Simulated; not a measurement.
# Ag8Na4, PBE: a self-consistent calculation at fixed positions

Program: an electronic-structure code (development build), plane waves with its own PAW datasets. The cell is disordered. It was generated, and needn't be a real material.

## Input

Lengths are in Å, energies in eV and positions fractional. Keys for the starting density, mixing and convergence are left out.

```yaml
crystal:
  lattice:
    - [4.601806, 0.377306, 0.841919]
    - [0.211412, 7.74873, 0.455935]
    - [-2.051482, 1.175317, 7.004782]
  atoms:
    - { symbol: Ag, position: [0.563361, 0.031064, 0.142892] }
    - { symbol: Ag, position: [0.029888, 0.078795, 0.703041] }
    - { symbol: Ag, position: [0.176925, 0.732358, 0.691062] }
    - { symbol: Ag, position: [0.594846, 0.388309, 0.16426] }
    - { symbol: Ag, position: [0.650812, 0.742483, 0.918358] }
    - { symbol: Ag, position: [0.772282, 0.684196, 0.292244] }
    - { symbol: Ag, position: [0.109595, 0.871972, 0.055966] }
    - { symbol: Ag, position: [0.514562, 0.194975, 0.790257] }
    - { symbol: Na, position: [0.772437, 0.497773, 0.68638] }
    - { symbol: Na, position: [0.235944, 0.414558, 0.452463] }
    - { symbol: Na, position: [0.61661, 0.910614, 0.534282] }
    - { symbol: Na, position: [0.068226, 0.102055, 0.319136] }
kpoints:
  mp_grid: { grid: [4, 3, 3], shift: [0.5, 0.5, 0.0] }
magnetization:
  spin_polarized: false
scf:
  occupations: { method: fermi_dirac }
  lower_state_search: "off"
hamiltonian:
  pseudopotentials: { kind: paw }
  xc: pbe
basis:
  ecutwfc: 420
```

## Result

- Free energy: -66667.3580 eV per cell, -5555.6132 eV per atom (its zero depends on the PAW datasets)
- Energy extrapolated to zero smearing: -66667.3016 eV per cell
- Valence electrons: 188
- k-points at the start of the run: 18
- Spin: not polarised

Electrons near each atom are the smooth valence density's integral over a sphere (radii in Å: Ag 1.40, Na 1.40). The spheres may overlap, only waves up to 11 Å⁻¹ are summed, and the values aren't ionic charges.

| Atom | Electrons |
|---|---|
| Ag 1 | 18.16 |
| Ag 2 | 18.14 |
| Ag 3 | 18.05 |
| Ag 4 | 17.95 |
| Ag 5 | 18.08 |
| Ag 6 | 18.08 |
| Ag 7 | 18.08 |
| Ag 8 | 18.10 |
| Na 9 | 8.40 |
| Na 10 | 8.36 |
| Na 11 | 8.49 |
| Na 12 | 8.42 |

Long-wave Fourier components of the smooth valence density, as its integral over the cell times exp(-iG·r), in electrons:

| h k l | d, Å | Re | Im |
|---|---|---|---|
| 0 1 0 | 7.523 | 26.0 | 19.3 |
| 0 0 1 | 7.184 | 17.2 | 6.44 |
| 0 1 1 | 5.880 | 13.9 | 17.0 |
| 0 1 -1 | 4.705 | 13.2 | 0.14 |
| 1 0 0 | 4.629 | -12.7 | 19.7 |
| 1 1 0 | 4.213 | 2.85 | 5.10 |
| 1 0 -1 | 4.116 | -39.6 | 1.80 |
| 0 2 0 | 3.761 | -10.6 | -7.20 |
| 1 -1 0 | 3.718 | 16.4 | -30.9 |
| 1 0 1 | 3.699 | -3.15 | 21.8 |
| 0 2 1 | 3.681 | 9.84 | -9.97 |
| 1 1 1 | 3.661 | 7.46 | 16.5 |
| 1 -1 -1 | 3.614 | 1.74 | -10.7 |
| 1 1 -1 | 3.608 | 9.21 | -11.4 |

This state isn't known to be the ground state.
